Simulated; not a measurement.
# Cd4Ni4PbS, PBE: a self-consistent calculation at fixed positions

Program: an electronic-structure code (development build), plane waves with its own PAW datasets. The cell is a stack of two films. It was generated, and needn't be a real material.

## Input

Lengths are in Å, energies in eV and positions fractional. Keys for the starting density, mixing and convergence are left out.

```yaml
crystal:
  lattice:
    - [4.214007, 0.035848, 0.092555]
    - [-0.032676, -4.016227, 0.058456]
    - [0.25711, -0.178151, 12.163096]
  atoms:
    - { symbol: Cd, position: [0.141355, 0.697169, 0.26383] }
    - { symbol: Cd, position: [0.158345, 0.656741, 0.60347] }
    - { symbol: Cd, position: [0.612442, 0.706555, 0.09579] }
    - { symbol: Cd, position: [0.623968, 0.762894, 0.429696] }
    - { symbol: Ni, position: [0.719548, 0.213492, 0.266994] }
    - { symbol: Ni, position: [0.65936, 0.261861, 0.574875] }
    - { symbol: Ni, position: [0.064553, 0.152451, 0.102718] }
    - { symbol: Ni, position: [0.158598, 0.15408, 0.42117] }
    - { symbol: Pb, position: [0.435223, 0.121278, 0.853015] }
    - { symbol: S, position: [0.932798, 0.625786, 0.846572] }
kpoints:
  mp_grid: { grid: [4, 5, 2], shift: [0.0, 0.0, 0.5] }
magnetization:
  spin_polarized: false
scf:
  occupations: { method: fermi_dirac }
  lower_state_search: "off"
hamiltonian:
  pseudopotentials: { kind: paw }
  xc: pbe
basis:
  ecutwfc: 420
```

## Result

- Free energy: -69182.7129 eV per cell, -6918.2713 eV per atom (its zero depends on the PAW datasets)
- Energy extrapolated to zero smearing: -69182.5850 eV per cell
- Valence electrons: 172
- k-points at the start of the run: 20
- Spin: not polarised

Electrons near each atom are the smooth valence density's integral over a sphere (radii in Å: Cd 1.40, Ni 1.38, Pb 1.40, S 1.32). The spheres may overlap, only waves up to 11 Å⁻¹ are summed, and the values aren't ionic charges.

| Atom | Electrons |
|---|---|
| Cd 1 | 18.88 |
| Cd 2 | 18.70 |
| Cd 3 | 18.70 |
| Cd 4 | 18.92 |
| Ni 5 | 17.40 |
| Ni 6 | 17.27 |
| Ni 7 | 17.27 |
| Ni 8 | 17.36 |
| Pb 9 | 11.86 |
| S 10 | 5.17 |

Long-wave Fourier components of the smooth valence density, as its integral over the cell times exp(-iG·r), in electrons:

| h k l | d, Å | Re | Im |
|---|---|---|---|
| 0 0 1 | 12.150 | -26.5 | -40.1 |
| 0 0 2 | 6.075 | 7.29 | -13.2 |
| 1 0 0 | 4.211 | 1.27 | 2.69 |
| 0 0 3 | 4.050 | -14.7 | 3.78 |
| 1 0 1 | 4.033 | 8.29 | -8.40 |
| 0 1 0 | 4.014 | 7.14 | -0.08 |
| 1 0 -1 | 3.926 | -6.39 | 12.4 |
| 0 1 1 | 3.846 | 8.90 | -7.85 |
| 0 1 -1 | 3.779 | 1.70 | 8.89 |
| 1 0 2 | 3.533 | -6.07 | -5.59 |
| 0 1 2 | 3.396 | 8.46 | 15.9 |
| 1 0 -2 | 3.392 | -14.9 | 12.1 |
| 0 1 -2 | 3.304 | -0.60 | -15.2 |
| 0 0 4 | 3.038 | -28.8 | -26.6 |

This state isn't known to be the ground state.
